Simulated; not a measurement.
# AgBr, a composed functional: a self-consistent calculation at fixed positions

Program: an electronic-structure code (development build), plane waves with its own PAW datasets. The cell is a known structure type with other elements put in, at an estimated volume. It was generated, and needn't be a real material.

## Input

Lengths are in Å, energies in eV and positions fractional. Keys for the starting density, mixing and convergence are left out.

```yaml
crystal:
  lattice:
    - [0.0, 2.891709, 2.891709]
    - [2.891709, 0.0, 2.891709]
    - [2.891709, 2.891709, 0.0]
  atoms:
    - { symbol: Ag, position: [0.5, 0.5, 0.5] }
    - { symbol: Br, position: [0.0, 0.0, 0.0] }
kpoints:
  mp_grid: { grid: [5, 5, 5], shift: [0.0, 0.0, 0.0] }
magnetization:
  spin_polarized: false
scf:
  occupations: { method: fermi_dirac }
  lower_state_search: "off"
hamiltonian:
  pseudopotentials: { kind: paw }
  xc: { exchange: r2scan, correlation: pbesol }
basis:
  ecutwfc: 500
```

## Result

- Free energy: -10412.5806 eV per cell, -5206.2903 eV per atom (its zero depends on the PAW datasets)
- Energy extrapolated to zero smearing: -10412.5806 eV per cell
- Valence electrons: 26
- k-points at the start of the run: 10
- Spin: not polarised

Electrons near each atom are the smooth valence density's integral over a sphere (radii in Å: Ag 1.40, Br 1.40). The spheres may overlap, only waves up to 11 Å⁻¹ are summed, and the values aren't ionic charges.

| Atom | Electrons |
|---|---|
| Ag 1 | 17.86 |
| Br 2 | 6.14 |

Long-wave Fourier components of the smooth valence density, as its integral over the cell times exp(-iG·r), in electrons:

| h k l | d, Å | Re | Im |
|---|---|---|---|
| 0 0 1 | 3.339 | -10.2 | 0.00 |
| 0 1 0 | 3.339 | -10.2 | 0.00 |
| 1 0 0 | 3.339 | -10.2 | 0.00 |
| 1 1 1 | 3.339 | -10.2 | 0.00 |
| 0 1 1 | 2.892 | 15.0 | 0.00 |
| 1 0 1 | 2.892 | 15.0 | 0.00 |
| 1 1 0 | 2.892 | 15.0 | 0.00 |
| 0 1 -1 | 2.045 | 9.60 | 0.00 |
| 1 0 -1 | 2.045 | 9.60 | 0.00 |
| 1 1 2 | 2.045 | 9.60 | 0.00 |
| 1 2 1 | 2.045 | 9.60 | 0.00 |
| 1 -1 0 | 2.045 | 9.60 | 0.00 |
| 2 1 1 | 2.045 | 9.60 | 0.00 |
| 1 1 -1 | 1.744 | -6.68 | 0.00 |

This state isn't known to be the ground state.
